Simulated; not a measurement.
# BaNa2P2O8, a composed functional: a self-consistent calculation at fixed positions

Program: an electronic-structure code (development build), plane waves with its own PAW datasets. The cell is a known structure type with other elements put in, then strained and with its atoms displaced. It was generated, and needn't be a real material.

## Input

Lengths are in Å, energies in eV and positions fractional. Keys for the starting density, mixing and convergence are left out.

```yaml
crystal:
  lattice:
    - [5.087354, -0.046398, -0.047473]
    - [-2.583859, 4.328937, 0.00661]
    - [-2.632733, 1.426923, 8.412945]
  atoms:
    - { symbol: Ba, position: [0.058092, 0.009956, 0.015617] }
    - { symbol: Na, position: [0.171701, 0.820558, 0.522743] }
    - { symbol: Na, position: [0.826794, 0.16806, 0.4874] }
    - { symbol: P, position: [0.566871, 0.405354, 0.738638] }
    - { symbol: P, position: [0.45746, 0.630101, 0.279834] }
    - { symbol: O, position: [0.634524, 0.374629, 0.914117] }
    - { symbol: O, position: [0.37025, 0.648841, 0.085354] }
    - { symbol: O, position: [0.583717, 0.190215, 0.651912] }
    - { symbol: O, position: [0.832214, 0.739142, 0.656377] }
    - { symbol: O, position: [0.253207, 0.458371, 0.655776] }
    - { symbol: O, position: [0.449839, 0.887899, 0.353896] }
    - { symbol: O, position: [0.146354, 0.262711, 0.330772] }
    - { symbol: O, position: [0.750552, 0.596337, 0.335337] }
kpoints:
  mp_grid: { grid: [4, 4, 2], shift: [0.0, 0.0, 0.5] }
magnetization:
  spin_polarized: false
scf:
  occupations: { method: fermi_dirac, width: 0.0875 }
  lower_state_search: "off"
hamiltonian:
  pseudopotentials: { kind: paw }
  xc: { exchange: rpbe, correlation: lyp }
basis:
  ecutwfc: 420
```

## Result

- Free energy: -15019.4740 eV per cell, -1155.3442 eV per atom (its zero depends on the PAW datasets)
- Energy extrapolated to zero smearing: -15019.3088 eV per cell
- Valence electrons: 86
- k-points at the start of the run: 16
- Spin: not polarised

Electrons near each atom are the smooth valence density's integral over a sphere (radii in Å: Ba 1.40, Na 1.40, P 1.39, O 0.95). The spheres may overlap, only waves up to 11 Å⁻¹ are summed, and the values aren't ionic charges.

| Atom | Electrons |
|---|---|
| Ba 1 | 7.28 |
| Na 2 | 8.77 |
| Na 3 | 8.83 |
| P 4 | 8.97 |
| P 5 | 8.16 |
| O 6 | 5.92 |
| O 7 | 5.74 |
| O 8 | 5.81 |
| O 9 | 5.69 |
| O 10 | 5.71 |
| O 11 | 5.76 |
| O 12 | 5.60 |
| O 13 | 5.88 |

Long-wave Fourier components of the smooth valence density, as its integral over the cell times exp(-iG·r), in electrons:

| h k l | d, Å | Re | Im |
|---|---|---|---|
| 0 0 1 | 8.394 | -18.9 | -0.53 |
| 1 -1 -1 | 4.358 | -1.97 | -1.36 |
| 1 0 0 | 4.267 | -3.86 | -0.04 |
| 0 1 0 | 4.249 | -2.77 | 1.03 |
| 0 0 2 | 4.197 | 7.51 | -1.92 |
| 1 -1 0 | 4.151 | 1.56 | -1.26 |
| 1 0 -1 | 4.132 | 1.60 | -2.07 |
| 0 1 1 | 4.064 | 2.07 | -3.77 |
| 1 -1 -2 | 3.635 | -12.1 | -1.08 |
| 0 1 -1 | 3.567 | -12.0 | 2.21 |
| 1 0 1 | 3.543 | -10.9 | -2.79 |
| 1 0 -2 | 3.322 | 17.3 | -0.38 |
| 1 -1 1 | 3.300 | 19.9 | -2.58 |
| 0 1 2 | 3.260 | 18.2 | 1.16 |

This state isn't known to be the ground state.
